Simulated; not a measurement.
# La2Co2O3Se2, r2SCAN +U: a self-consistent calculation at fixed positions

Program: an electronic-structure code (development build), plane waves with its own PAW datasets. The cell matches entry 4103720 of the Crystallography Open Database, at 1.023 times its volume per atom.

## Input

Lengths are in Å, energies in eV and positions fractional. Keys for the starting density, mixing and convergence are left out.

```yaml
crystal:
  lattice:
    - [-2.04591683, 2.04591683, 9.26203381]
    - [2.04591683, -2.04591683, 9.26203381]
    - [2.04591683, 2.04591683, -9.26203381]
  atoms:
    - { symbol: La, position: [0.68344, 0.68344, 0.0] }
    - { symbol: La, position: [0.31656, 0.31656, 0.0] }
    - { symbol: Co, position: [0.0, 0.5, 0.5] }
    - { symbol: Co, position: [0.5, 0.0, 0.5] }
    - { symbol: O, position: [0.25, 0.75, 0.5] }
    - { symbol: O, position: [0.75, 0.25, 0.5] }
    - { symbol: O, position: [0.5, 0.5, 0.0] }
    - { symbol: Se, position: [0.09516, 0.09516, 0.0] }
    - { symbol: Se, position: [0.90484, 0.90484, 0.0] }
kpoints:
  mp_grid: { grid: [5, 5, 6], shift: [0.5, 0.5, 0.5] }
magnetization:
  spin_polarized: true
scf:
  occupations: { method: cold, width: 0.0738 }
hamiltonian:
  pseudopotentials: { kind: paw }
  xc: r2scan
  hubbard:
    projectors: all-electron-ortho-atomic
    sites: [{ species: Co, l: d, u_eff: 2.32 }]
basis:
  ecutwfc: 500
```

## Result

- Free energy: -35465.2580 eV per cell, -3940.5842 eV per atom (its zero depends on the PAW datasets)
- Energy extrapolated to zero smearing: -35465.2580 eV per cell
- Valence electrons: 106
- k-points at the start of the run: 75 (the crystal's symmetry wasn't imposed)
- Spin: collinear
- Total spin moment of the cell: about 0.0 μB

Electrons near each atom are the smooth valence density's integral over a sphere (radii in Å: La 1.40, Co 1.39, O 0.95, Se 1.40). The spheres may overlap, only waves up to 11 Å⁻¹ are summed, and the values aren't ionic charges. The spin moments are the program's own, from other spheres that don't overlap.

| Atom | Electrons | Spin moment, μB |
|---|---|---|
| La 1 | 8.21 | 0.00 |
| La 2 | 8.21 | 0.00 |
| Co 3 | 16.23 | -2.50 |
| Co 4 | 16.23 | 2.50 |
| O 5 | 5.74 | 0.00 |
| O 6 | 5.74 | 0.00 |
| O 7 | 5.72 | 0.00 |
| Se 8 | 15.19 | 0.00 |
| Se 9 | 15.19 | 0.00 |

Long-wave Fourier components of the smooth valence density, as its integral over the cell times exp(-iG·r), in electrons:

| h k l | d, Å | Re | Im |
|---|---|---|---|
| 1 1 -1 | 9.262 | 25.0 | 0.00 |
| 2 2 -2 | 4.631 | 24.5 | 0.00 |
| 0 1 0 | 3.995 | 11.2 | 0.00 |
| 0 1 -1 | 3.995 | 11.2 | 0.00 |
| 1 0 0 | 3.995 | 11.2 | 0.00 |
| 1 0 -1 | 3.995 | 11.2 | 0.00 |
| 1 2 -2 | 3.411 | -0.80 | 0.00 |
| 1 2 -1 | 3.411 | -0.80 | 0.00 |
| 2 1 -2 | 3.411 | -0.80 | 0.00 |
| 2 1 -1 | 3.411 | -0.80 | 0.00 |
| 3 3 -3 | 3.087 | 7.18 | 0.00 |
| 0 0 1 | 2.893 | -0.08 | 0.00 |
| 1 -1 0 | 2.893 | -0.08 | 0.00 |
| 0 2 -1 | 2.762 | -7.97 | 0.00 |

This state isn't known to be the ground state.
